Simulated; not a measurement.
# PrSi2Ru3, a composed functional: a self-consistent calculation at fixed positions

Program: an electronic-structure code (development build), plane waves with its own PAW datasets. The cell is a known structure type with other elements put in, at an estimated volume. It was generated, and needn't be a real material.

## Input

Lengths are in Å, energies in eV and positions fractional. Keys for the starting density, mixing and convergence are left out.

```yaml
crystal:
  lattice:
    - [5.929332, 0.0, 0.0]
    - [-2.964666, 5.134957, 0.0]
    - [0.0, 0.0, 3.275683]
  atoms:
    - { symbol: Pr, position: [0.0, 0.0, 0.0] }
    - { symbol: Si, position: [0.3333, 0.6667, 0.0] }
    - { symbol: Si, position: [0.6666, 0.3333, 0.0] }
    - { symbol: Ru, position: [0.5, 0.0, 0.5] }
    - { symbol: Ru, position: [0.5, 0.5, 0.5] }
    - { symbol: Ru, position: [0.0, 0.5, 0.5] }
kpoints:
  mp_grid: { grid: [4, 4, 6], shift: [0.0, 0.0, 0.5] }
magnetization:
  spin_polarized: false
scf:
  occupations: { method: fermi_dirac }
  lower_state_search: "off"
hamiltonian:
  pseudopotentials: { kind: paw }
  xc: { exchange: { pbe: 0.25, rpbe: 0.75 }, correlation: vwn5 }
basis:
  ecutwfc: 420
```

## Result

- Free energy: -26118.2038 eV per cell, -4353.0340 eV per atom (its zero depends on the PAW datasets)
- Energy extrapolated to zero smearing: -26117.9900 eV per cell
- Valence electrons: 69
- k-points at the start of the run: 21
- Spin: not polarised

Electrons near each atom are the smooth valence density's integral over a sphere (radii in Å: Pr 1.40, Si 1.40, Ru 1.40). The spheres may overlap, only waves up to 11 Å⁻¹ are summed, and the values aren't ionic charges.

| Atom | Electrons |
|---|---|
| Pr 1 | 10.43 |
| Si 2 | 4.23 |
| Si 3 | 4.23 |
| Ru 4 | 15.47 |
| Ru 5 | 15.47 |
| Ru 6 | 15.47 |

Long-wave Fourier components of the smooth valence density, as the integral over the cell of the density times exp(-iG·r), in electrons:

| h k l | d, Å | Re | Im |
|---|---|---|---|
| 0 1 0 | 5.135 | -6.57 | 0.00 |
| 1 0 0 | 5.135 | -6.57 | 0.00 |
| 1 -1 0 | 5.135 | -6.57 | 0.00 |
| 0 0 1 | 3.276 | -22.4 | 0.00 |
| 1 1 0 | 2.965 | -2.14 | 0.00 |
| 1 -2 0 | 2.965 | -2.14 | 0.00 |
| 2 -1 0 | 2.965 | -2.14 | 0.00 |
| 0 1 1 | 2.762 | 13.1 | 0.00 |
| 0 1 -1 | 2.762 | 13.1 | 0.00 |
| 1 0 1 | 2.762 | 13.1 | 0.00 |
| 1 0 -1 | 2.762 | 13.1 | 0.00 |
| 1 -1 1 | 2.762 | 13.1 | 0.00 |
| 1 -1 -1 | 2.762 | 13.1 | 0.00 |
| 0 2 0 | 2.567 | 28.4 | 0.00 |

This state isn't known to be the ground state. Spin polarisation was switched off, and a magnetic state may lie much lower.
